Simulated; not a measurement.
# La2I2As2O2, PBE with spin-orbit coupling: a self-consistent calculation at fixed positions

Program: an electronic-structure code (development build), plane waves with its own PAW datasets. The cell is a known structure type with other elements put in, at an estimated volume. It was generated, and needn't be a real material.

## Input

Lengths are in Å, energies in eV and positions fractional. Keys for the starting density, mixing and convergence are left out.

```yaml
crystal:
  lattice:
    - [4.576793, 0.0, 0.0]
    - [0.0, 4.576793, 0.0]
    - [0.0, 0.0, 10.177283]
  atoms:
    - { symbol: La, position: [0.25, 0.25, 0.1365] }
    - { symbol: La, position: [0.75, 0.75, 0.8635] }
    - { symbol: I, position: [0.75, 0.25, 0.5] }
    - { symbol: I, position: [0.25, 0.75, 0.5] }
    - { symbol: As, position: [0.25, 0.25, 0.6625] }
    - { symbol: As, position: [0.75, 0.75, 0.3375] }
    - { symbol: O, position: [0.75, 0.25, 0.0] }
    - { symbol: O, position: [0.25, 0.75, 0.0] }
kpoints:
  mp_grid: { grid: [4, 4, 2], shift: [0.0, 0.0, 0.0] }
magnetization:
  noncollinear: true
  spin_orbit: true
scf:
  occupations: { method: fermi_dirac }
hamiltonian:
  pseudopotentials: { kind: paw_fr }
  xc: pbe
basis:
  ecutwfc: 420
```

## Result

- Free energy: -38391.2175 eV per cell, -4798.9022 eV per atom (its zero depends on the PAW datasets)
- Energy extrapolated to zero smearing: -38391.0816 eV per cell
- Valence electrons: 98
- k-points at the start of the run: 12
- Spin: spinor wavefunctions, with every site's spin moment under 0.01 μB

Electrons near each atom are the smooth valence density's integral over a sphere (radii in Å: La 1.40, I 1.40, As 1.40, O 0.95). The spheres may overlap, only waves up to 11 Å⁻¹ are summed, and the values aren't ionic charges.

| Atom | Electrons |
|---|---|
| La 1 | 8.01 |
| La 2 | 8.01 |
| I 3 | 15.15 |
| I 4 | 15.15 |
| As 5 | 13.89 |
| As 6 | 13.89 |
| O 7 | 5.51 |
| O 8 | 5.51 |

Long-wave Fourier components of the smooth valence density, as its integral over the cell times exp(-iG·r), in electrons:

| h k l | d, Å | Re | Im |
|---|---|---|---|
| 0 0 1 | 10.177 | -22.5 | 0.00 |
| 0 0 2 | 5.089 | 25.2 | 0.00 |
| 0 1 1 | 4.174 | 11.2 | 0.00 |
| 0 1 -1 | 4.174 | -11.2 | 0.00 |
| 1 0 1 | 4.174 | 11.2 | 0.00 |
| 1 0 -1 | 4.174 | -11.2 | 0.00 |
| 0 1 2 | 3.403 | -28.8 | 0.00 |
| 0 1 -2 | 3.403 | 28.8 | 0.00 |
| 1 0 2 | 3.403 | -28.8 | 0.00 |
| 1 0 -2 | 3.403 | 28.8 | 0.00 |
| 0 0 3 | 3.392 | 1.08 | 0.00 |
| 1 1 0 | 3.236 | 1.05 | 0.00 |
| 1 -1 0 | 3.236 | -1.05 | 0.00 |
| 1 1 1 | 3.084 | -6.15 | 0.00 |

This state isn't known to be the ground state.
